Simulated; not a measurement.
# LuO6N3, r2SCAN: a self-consistent calculation at fixed positions

Program: an electronic-structure code (development build), plane waves with its own PAW datasets. The cell is a known structure type with other elements put in, then strained and with its atoms displaced. It was generated, and needn't be a real material.

## Input

Lengths are in Å, energies in eV and positions fractional. Keys for the starting density, mixing and convergence are left out.

```yaml
crystal:
  lattice:
    - [5.473907, 2.933875, 1.177806]
    - [-5.541822, 2.991733, 1.312078]
    - [0.016149, -6.058598, 1.543675]
  atoms:
    - { symbol: Lu, position: [0.241523, 0.245968, 0.238705] }
    - { symbol: O, position: [0.556157, 0.152976, 0.154808] }
    - { symbol: O, position: [0.165595, 0.583901, 0.169141] }
    - { symbol: O, position: [0.168138, 0.166339, 0.573711] }
    - { symbol: O, position: [0.607112, 0.85724, 0.857657] }
    - { symbol: O, position: [0.861717, 0.61461, 0.866486] }
    - { symbol: O, position: [0.878739, 0.88584, 0.621907] }
    - { symbol: "N", position: [0.422896, 0.885795, 0.889161] }
    - { symbol: "N", position: [0.872004, 0.421436, 0.886047] }
    - { symbol: "N", position: [0.874779, 0.872324, 0.409942] }
kpoints:
  mp_grid: { grid: [5, 5, 5], shift: [0.5, 0.0, 0.0] }
magnetization:
  spin_polarized: false
scf:
  occupations: { method: fermi_dirac }
  lower_state_search: "off"
hamiltonian:
  pseudopotentials: { kind: paw }
  xc: r2scan
basis:
  ecutwfc: 500
```

## Result

- Free energy: -19302.2397 eV per cell, -1930.2240 eV per atom (its zero depends on the PAW datasets)
- Energy extrapolated to zero smearing: -19302.2397 eV per cell
- Valence electrons: 76
- k-points at the start of the run: 63
- Spin: not polarised

Electrons near each atom are the smooth valence density's integral over a sphere (radii in Å: Lu 1.40, O 0.95, N 1.02). The spheres may overlap, only waves up to 11 Å⁻¹ are summed, and the values aren't ionic charges.

| Atom | Electrons |
|---|---|
| Lu 1 | 22.51 |
| O 2 | 5.93 |
| O 3 | 5.88 |
| O 4 | 5.99 |
| O 5 | 5.83 |
| O 6 | 5.86 |
| O 7 | 5.96 |
| N 8 | 5.67 |
| N 9 | 5.63 |
| N 10 | 5.93 |

Long-wave Fourier components of the smooth valence density, as its integral over the cell times exp(-iG·r), in electrons:

| h k l | d, Å | Re | Im |
|---|---|---|---|
| 1 -1 0 | 5.506 | 19.3 | -0.05 |
| 0 1 -1 | 5.298 | 18.4 | -0.62 |
| 1 0 -1 | 5.245 | 18.9 | 0.15 |
| 0 0 1 | 3.770 | 7.27 | -11.3 |
| 0 1 0 | 3.687 | 6.45 | -11.1 |
| 1 0 0 | 3.624 | 5.86 | -11.9 |
| 1 -2 1 | 3.149 | 3.60 | 4.38 |
| 1 -1 -1 | 3.138 | -17.0 | 11.1 |
| 2 -1 -1 | 3.115 | 3.82 | -2.96 |
| 1 -1 1 | 3.083 | -16.4 | -12.4 |
| 1 1 -2 | 3.002 | 3.55 | 1.42 |
| 1 1 -1 | 2.907 | -17.4 | -12.9 |
| 2 -2 0 | 2.753 | 27.7 | 1.68 |
| 1 -2 0 | 2.702 | 12.6 | 18.1 |

This state isn't known to be the ground state.
